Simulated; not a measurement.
# Na3F3O3Mo, r2SCAN: a self-consistent calculation at fixed positions

Program: an electronic-structure code (development build), plane waves with its own PAW datasets. The cell is a slab in vacuum. It was generated, and needn't be a real material.

## Input

Lengths are in Å, energies in eV and positions fractional. Keys for the starting density, mixing and convergence are left out.

```yaml
crystal:
  lattice:
    - [5.893862, 0.0, 0.0]
    - [3.144803, -9.408616, 0.0]
    - [0.0, 0.0, 11.885567]
  atoms:
    - { symbol: Na, position: [0.377996, 0.878305, 0.053632] }
    - { symbol: F, position: [0.779544, 0.326949, 0.074935] }
    - { symbol: F, position: [0.717488, 0.682105, 0.017542] }
    - { symbol: F, position: [0.739772, 0.939713, 0.037231] }
    - { symbol: O, position: [0.415853, 0.175794, 0.204066] }
    - { symbol: O, position: [0.209794, 0.390526, 0.044501] }
    - { symbol: O, position: [0.160975, 0.116694, 0.008384] }
    - { symbol: Mo, position: [0.13936, 0.246271, 0.115557] }
    - { symbol: Na, position: [0.993539, 0.607999, 0.159508] }
    - { symbol: Na, position: [0.489315, 0.521921, 0.013698] }
kpoints:
  mp_grid: { grid: [3, 2, 1], shift: [0.5, 0.5, 0.0] }
magnetization:
  spin_polarized: false
scf:
  occupations: { method: fermi_dirac }
  lower_state_search: "off"
hamiltonian:
  pseudopotentials: { kind: paw }
  xc: r2scan
basis:
  ecutwfc: 500
```

## Result

- Free energy: -13568.9903 eV per cell, -1356.8990 eV per atom (its zero depends on the PAW datasets)
- Energy extrapolated to zero smearing: -13568.9602 eV per cell
- Valence electrons: 80
- k-points at the start of the run: 3
- Spin: not polarised

Electrons near each atom are the smooth valence density's integral over a sphere (radii in Å: Na 1.40, F 0.96, O 0.95, Mo 1.40). The spheres may overlap, only waves up to 11 Å⁻¹ are summed, and the values aren't ionic charges.

| Atom | Electrons |
|---|---|
| Na 1 | 8.20 |
| F 2 | 6.71 |
| F 3 | 6.68 |
| F 4 | 6.62 |
| O 5 | 5.53 |
| O 6 | 5.65 |
| O 7 | 5.61 |
| Mo 8 | 13.40 |
| Na 9 | 8.15 |
| Na 10 | 8.21 |

Long-wave Fourier components of the smooth valence density, as its integral over the cell times exp(-iG·r), in electrons:

| h k l | d, Å | Re | Im |
|---|---|---|---|
| 0 0 1 | 11.886 | 64.9 | -32.6 |
| 0 1 0 | 9.409 | -5.22 | -10.9 |
| 0 1 1 | 7.377 | -13.9 | -2.82 |
| 0 1 -1 | 7.377 | 5.29 | -7.92 |
| 0 0 2 | 5.943 | 34.9 | -41.6 |
| 1 1 0 | 5.657 | -21.0 | -11.9 |
| 1 0 0 | 5.590 | 0.15 | -6.86 |
| 1 1 1 | 5.108 | -13.0 | 1.14 |
| 1 1 -1 | 5.108 | -11.9 | -28.3 |
| 1 0 1 | 5.058 | -7.54 | -7.42 |
| 1 0 -1 | 5.058 | 4.73 | 1.36 |
| 0 1 2 | 5.024 | -11.2 | 8.12 |
| 0 1 -2 | 5.024 | 8.46 | 0.33 |
| 0 2 0 | 4.704 | -5.73 | -1.75 |

This state isn't known to be the ground state.
